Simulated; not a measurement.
# Mg10Pt30, a composed functional: a self-consistent calculation at fixed positions

Program: an electronic-structure code (development build), plane waves with its own PAW datasets. The cell is a slab in vacuum. It was generated, and needn't be a real material.

## Input

Lengths are in Å, energies in eV and positions fractional. Keys for the starting density, mixing and convergence are left out.

```yaml
crystal:
  lattice:
    - [5.229907, 0.0, 0.0]
    - [0.041356, 3.799447, 0.0]
    - [0.0, 0.0, 33.431419]
  atoms:
    - { symbol: Mg, position: [0.11527, 0.002, 0.021391] }
    - { symbol: Mg, position: [0.592953, 0.023192, 0.09671] }
    - { symbol: Mg, position: [0.069699, 0.027535, 0.172762] }
    - { symbol: Mg, position: [0.555758, 0.026367, 0.25087] }
    - { symbol: Mg, position: [0.034098, 0.048772, 0.327576] }
    - { symbol: Mg, position: [0.502526, 0.075076, 0.400217] }
    - { symbol: Mg, position: [0.999288, 0.071835, 0.48078] }
    - { symbol: Mg, position: [0.470534, 0.074358, 0.55708] }
    - { symbol: Mg, position: [0.945036, 0.101815, 0.633412] }
    - { symbol: Mg, position: [0.435083, 0.115465, 0.709667] }
    - { symbol: Pt, position: [0.858618, 0.517655, 0.055361] }
    - { symbol: Pt, position: [0.352197, 0.519238, 0.134739] }
    - { symbol: Pt, position: [0.800781, 0.536258, 0.21316] }
    - { symbol: Pt, position: [0.299167, 0.550026, 0.287898] }
    - { symbol: Pt, position: [0.770899, 0.567275, 0.365722] }
    - { symbol: Pt, position: [0.238506, 0.578472, 0.440618] }
    - { symbol: Pt, position: [0.72404, 0.566595, 0.518125] }
    - { symbol: Pt, position: [0.223928, 0.579998, 0.594704] }
    - { symbol: Pt, position: [0.697234, 0.603253, 0.669974] }
    - { symbol: Pt, position: [0.167516, 0.62513, 0.748021] }
    - { symbol: Pt, position: [0.622737, 0.00497, 0.021537] }
    - { symbol: Pt, position: [0.087093, 0.006186, 0.096457] }
    - { symbol: Pt, position: [0.578726, 0.030468, 0.172901] }
    - { symbol: Pt, position: [0.063413, 0.043057, 0.248832] }
    - { symbol: Pt, position: [0.549291, 0.043265, 0.325341] }
    - { symbol: Pt, position: [0.011304, 0.044056, 0.403843] }
    - { symbol: Pt, position: [0.488583, 0.086785, 0.479267] }
    - { symbol: Pt, position: [0.974516, 0.10303, 0.556076] }
    - { symbol: Pt, position: [0.444974, 0.102781, 0.634772] }
    - { symbol: Pt, position: [0.929558, 0.117623, 0.710356] }
    - { symbol: Pt, position: [0.353045, 0.510666, 0.056207] }
    - { symbol: Pt, position: [0.833498, 0.489177, 0.134294] }
    - { symbol: Pt, position: [0.311143, 0.533465, 0.21217] }
    - { symbol: Pt, position: [0.795619, 0.539147, 0.291304] }
    - { symbol: Pt, position: [0.267747, 0.558877, 0.364473] }
    - { symbol: Pt, position: [0.75612, 0.556257, 0.440252] }
    - { symbol: Pt, position: [0.239406, 0.568633, 0.518997] }
    - { symbol: Pt, position: [0.712742, 0.601317, 0.594941] }
    - { symbol: Pt, position: [0.177076, 0.600615, 0.671679] }
    - { symbol: Pt, position: [0.679016, 0.62722, 0.749041] }
kpoints:
  mp_grid: { grid: [4, 5, 1], shift: [0.0, 0.5, 0.0] }
magnetization:
  spin_polarized: false
scf:
  occupations: { method: fermi_dirac, width: 0.0401 }
  lower_state_search: "off"
hamiltonian:
  pseudopotentials: { kind: paw }
  xc: { exchange: r2scan, correlation: pbe }
basis:
  ecutwfc: 500
```

## Result

- Free energy: -395315.6799 eV per cell, -9882.8920 eV per atom (its zero depends on the PAW datasets)
- Energy extrapolated to zero smearing: -395315.6221 eV per cell
- Valence electrons: 640
- k-points at the start of the run: 11
- Spin: not polarised

Electrons near each atom are the smooth valence density's integral over a sphere (radii in Å: Mg 1.40, Pt 1.40). The spheres may overlap, only waves up to 11 Å⁻¹ are summed, and the values aren't ionic charges.

| Atom | Electrons |
|---|---|
| Mg 1 | 9.50 |
| Mg 2 | 9.93 |
| Mg 3 | 9.88 |
| Mg 4 | 9.97 |
| Mg 5 | 9.95 |
| Mg 6 | 9.92 |
| Mg 7 | 9.91 |
| Mg 8 | 9.96 |
| Mg 9 | 9.94 |
| Mg 10 | 9.72 |
| Pt 11 | 17.53 |
| Pt 12 | 17.59 |
| Pt 13 | 17.58 |
| Pt 14 | 17.63 |
| Pt 15 | 17.73 |
| Pt 16 | 17.66 |
| Pt 17 | 17.61 |
| Pt 18 | 17.64 |
| Pt 19 | 17.63 |
| Pt 20 | 17.21 |
| Pt 21 | 17.25 |
| Pt 22 | 17.52 |
| Pt 23 | 17.59 |
| Pt 24 | 17.54 |
| Pt 25 | 17.63 |
| Pt 26 | 17.66 |
| Pt 27 | 17.52 |
| Pt 28 | 17.55 |
| Pt 29 | 17.58 |
| Pt 30 | 17.48 |
| Pt 31 | 17.45 |
| Pt 32 | 17.58 |
| Pt 33 | 17.59 |
| Pt 34 | 17.63 |
| Pt 35 | 17.60 |
| Pt 36 | 17.59 |
| Pt 37 | 17.61 |
| Pt 38 | 17.59 |
| Pt 39 | 17.59 |
| Pt 40 | 17.15 |

Long-wave Fourier components of the smooth valence density, as its integral over the cell times exp(-iG·r), in electrons:

| h k l | d, Å | Re | Im |
|---|---|---|---|
| 0 0 1 | 33.431 | -134 | -116 |
| 0 0 2 | 16.716 | -18.7 | -128 |
| 0 0 3 | 11.144 | 41.1 | -60.0 |
| 0 0 4 | 8.358 | 12.6 | -6.23 |
| 0 0 5 | 6.686 | -21.4 | -11.4 |
| 0 0 6 | 5.572 | -16.3 | -38.6 |
| 1 0 0 | 5.230 | 1.52 | 6.78 |
| 1 0 1 | 5.167 | -3.80 | 9.70 |
| 1 0 -1 | 5.167 | -2.44 | -1.13 |
| 1 0 2 | 4.991 | -4.58 | 0.32 |
| 1 0 -2 | 4.991 | -4.83 | -2.87 |
| 0 0 7 | 4.776 | 7.47 | -32.2 |
| 1 0 3 | 4.734 | 4.14 | -4.80 |
| 1 0 -3 | 4.734 | -2.76 | 15.6 |

This state isn't known to be the ground state.
